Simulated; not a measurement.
# Mg2Mo2N4, a composed functional: a self-consistent calculation at fixed positions

Program: an electronic-structure code (development build), plane waves with its own PAW datasets. The cell matches entry 7208132 of the Crystallography Open Database, at 1.042 times its volume per atom.

## Input

Lengths are in Å, energies in eV and positions fractional. Keys for the starting density, mixing and convergence are left out.

```yaml
crystal:
  lattice:
    - [2.951205, 0.0, 0.0]
    - [-1.475598, 2.555824, 0.0]
    - [0.0, 0.0, 10.696704]
  atoms:
    - { symbol: Mg, position: [0.0, 0.0, 0.0] }
    - { symbol: Mg, position: [0.0, 0.0, 0.5] }
    - { symbol: Mo, position: [0.33333, 0.66667, 0.75] }
    - { symbol: Mo, position: [0.66666, 0.33333, 0.25] }
    - { symbol: "N", position: [0.33333, 0.66667, 0.1384] }
    - { symbol: "N", position: [0.66666, 0.33333, 0.6384] }
    - { symbol: "N", position: [0.33333, 0.66667, 0.3616] }
    - { symbol: "N", position: [0.66667, 0.33334, 0.8616] }
kpoints:
  mp_grid: { grid: [7, 7, 2], shift: [0.0, 0.0, 0.5] }
magnetization:
  spin_polarized: false
scf:
  occupations: { method: gaussian, width: 0.0171 }
  lower_state_search: "off"
hamiltonian:
  pseudopotentials: { kind: paw }
  xc: { exchange: { b88: 0.85, rpw86: 0.15 }, correlation: pbe }
basis:
  ecutwfc: 420
```

## Result

- Free energy: -15353.2021 eV per cell, -1919.1503 eV per atom (its zero depends on the PAW datasets)
- Energy extrapolated to zero smearing: -15353.2021 eV per cell
- Valence electrons: 68
- k-points at the start of the run: 8
- Spin: not polarised

Electrons near each atom are the smooth valence density's integral over a sphere (radii in Å: Mg 1.40, Mo 1.40, N 1.02). The spheres may overlap, only waves up to 11 Å⁻¹ are summed, and the values aren't ionic charges.

| Atom | Electrons |
|---|---|
| Mg 1 | 9.36 |
| Mg 2 | 9.36 |
| Mo 3 | 13.35 |
| Mo 4 | 13.35 |
| N 5 | 5.06 |
| N 6 | 5.06 |
| N 7 | 5.06 |
| N 8 | 5.06 |

Long-wave Fourier components of the smooth valence density, as its integral over the cell times exp(-iG·r), in electrons:

| h k l | d, Å | Re | Im |
|---|---|---|---|
| 0 0 2 | 5.348 | -8.25 | 0.00 |
| 0 0 4 | 2.674 | 15.1 | 0.00 |
| 0 1 0 | 2.556 | 0.84 | 0.00 |
| 1 0 0 | 2.556 | 0.84 | 0.00 |
| 1 -1 0 | 2.556 | 0.84 | 0.00 |
| 0 1 1 | 2.486 | -3.04 | 0.00 |
| 0 1 -1 | 2.486 | 3.04 | 0.00 |
| 1 0 1 | 2.486 | 3.04 | 0.00 |
| 1 0 -1 | 2.486 | -3.04 | 0.00 |
| 1 -1 1 | 2.486 | -3.04 | 0.00 |
| 1 -1 -1 | 2.486 | 3.04 | 0.00 |
| 0 1 2 | 2.306 | 18.8 | 0.00 |
| 0 1 -2 | 2.306 | 18.8 | 0.00 |
| 1 0 2 | 2.306 | 18.8 | 0.00 |

This state isn't known to be the ground state.
